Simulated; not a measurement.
# Hf4, PBE: a self-consistent calculation at fixed positions

Program: an electronic-structure code (development build), plane waves with its own PAW datasets. The cell is a known structure type with other elements put in, then strained and with its atoms displaced. It was generated, and needn't be a real material.

## Input

Lengths are in Å, energies in eV and positions fractional. Keys for the starting density, mixing and convergence are left out.

```yaml
crystal:
  lattice:
    - [4.734607, -0.006916, 0.000327]
    - [-0.006916, 4.727072, 0.00437]
    - [0.000327, 0.00437, 4.724575]
  atoms:
    - { symbol: Hf, position: [0.986212, 0.004144, 0.008919] }
    - { symbol: Hf, position: [0.003792, 0.483848, 0.495544] }
    - { symbol: Hf, position: [0.491943, 0.018349, 0.49444] }
    - { symbol: Hf, position: [0.502371, 0.500908, 0.012173] }
kpoints:
  mp_grid: { grid: [4, 4, 4], shift: [0.5, 0.0, 0.5] }
magnetization:
  spin_polarized: false
scf:
  occupations: { method: fermi_dirac }
  lower_state_search: "off"
hamiltonian:
  pseudopotentials: { kind: paw }
  xc: pbe
basis:
  ecutwfc: 420
```

## Result

- Free energy: -62884.5400 eV per cell, -15721.1350 eV per atom (its zero depends on the PAW datasets)
- Energy extrapolated to zero smearing: -62884.4149 eV per cell
- Valence electrons: 104
- k-points at the start of the run: 32
- Spin: not polarised

Electrons near each atom are the smooth valence density's integral over a sphere (radii in Å: Hf 1.40). The spheres may overlap, only waves up to 11 Å⁻¹ are summed, and the values aren't ionic charges.

| Atom | Electrons |
|---|---|
| Hf 1 | 23.77 |
| Hf 2 | 23.77 |
| Hf 3 | 23.78 |
| Hf 4 | 23.77 |

Long-wave Fourier components of the smooth valence density, as its integral over the cell times exp(-iG·r), in electrons:

| h k l | d, Å | Re | Im |
|---|---|---|---|
| 1 0 0 | 4.735 | -0.06 | 0.59 |
| 0 1 0 | 4.727 | -0.04 | -5.18 |
| 0 0 1 | 4.725 | -0.08 | -4.27 |
| 1 -1 0 | 3.350 | 0.29 | 1.17 |
| 0 1 1 | 3.345 | -0.09 | 3.88 |
| 1 0 1 | 3.345 | 0.00 | 3.77 |
| 1 0 -1 | 3.344 | -0.13 | 2.75 |
| 1 1 0 | 3.340 | 0.05 | 0.50 |
| 0 1 -1 | 3.339 | 0.19 | 3.38 |
| 1 -1 -1 | 2.734 | 64.1 | 3.45 |
| 1 -1 1 | 2.731 | 64.2 | 1.19 |
| 1 1 1 | 2.729 | 64.5 | -0.27 |
| 1 1 -1 | 2.726 | 64.4 | 1.98 |
| 2 0 0 | 2.367 | 57.3 | 2.83 |

This state isn't known to be the ground state.
